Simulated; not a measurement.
# TmSi2Mn2, a composed functional: a self-consistent calculation at fixed positions

Program: an electronic-structure code (development build), plane waves with its own PAW datasets. The cell is a known structure type with other elements put in, at an estimated volume. It was generated, and needn't be a real material.

## Input

Lengths are in Å, energies in eV and positions fractional. Keys for the starting density, mixing and convergence are left out.

```yaml
crystal:
  lattice:
    - [0.0, 4.1290375, 0.0]
    - [4.1290375, 0.0, 0.0]
    - [2.06451875, 2.06451875, -4.71898547]
  atoms:
    - { symbol: Tm, position: [0.0, 0.0, 0.0] }
    - { symbol: Si, position: [0.375, 0.375, 0.25] }
    - { symbol: Si, position: [0.625, 0.625, 0.75] }
    - { symbol: Mn, position: [0.75, 0.25, 0.5] }
    - { symbol: Mn, position: [0.25, 0.75, 0.5] }
kpoints:
  mp_grid: { grid: [5, 5, 4], shift: [0.0, 0.0, 0.5] }
magnetization:
  spin_polarized: false
scf:
  occupations: { method: gaussian, width: 0.1505 }
  lower_state_search: "off"
hamiltonian:
  pseudopotentials: { kind: paw }
  xc: { exchange: b88, correlation: pbe }
basis:
  ecutwfc: 420
```

## Result

- Free energy: -22034.5779 eV per cell, -4406.9156 eV per atom (its zero depends on the PAW datasets)
- Energy extrapolated to zero smearing: -22034.4564 eV per cell
- Valence electrons: 61
- k-points at the start of the run: 30
- Spin: not polarised

Electrons near each atom are the smooth valence density's integral over a sphere (radii in Å: Tm 1.40, Si 1.40, Mn 1.40). The spheres may overlap, only waves up to 11 Å⁻¹ are summed, and the values aren't ionic charges.

| Atom | Electrons |
|---|---|
| Tm 1 | 20.86 |
| Si 2 | 3.84 |
| Si 3 | 3.84 |
| Mn 4 | 14.81 |
| Mn 5 | 14.81 |

Long-wave Fourier components of the smooth valence density, as its integral over the cell times exp(-iG·r), in electrons:

| h k l | d, Å | Re | Im |
|---|---|---|---|
| 0 0 1 | 4.719 | -6.44 | 0.00 |
| 0 1 0 | 3.783 | 15.1 | 0.00 |
| 0 1 1 | 3.783 | 15.1 | 0.00 |
| 1 0 0 | 3.783 | 15.1 | 0.00 |
| 1 0 1 | 3.783 | 15.1 | 0.00 |
| 1 1 1 | 2.920 | -2.96 | 0.00 |
| 1 -1 0 | 2.920 | -2.95 | 0.00 |
| 0 1 2 | 2.502 | 14.8 | 0.00 |
| 0 1 -1 | 2.502 | 14.8 | 0.00 |
| 1 0 2 | 2.502 | 14.8 | 0.00 |
| 1 0 -1 | 2.502 | 14.8 | 0.00 |
| 1 1 0 | 2.483 | 32.1 | 0.00 |
| 1 1 2 | 2.483 | 32.1 | 0.00 |
| 1 -1 1 | 2.483 | 32.1 | 0.00 |

This state isn't known to be the ground state.
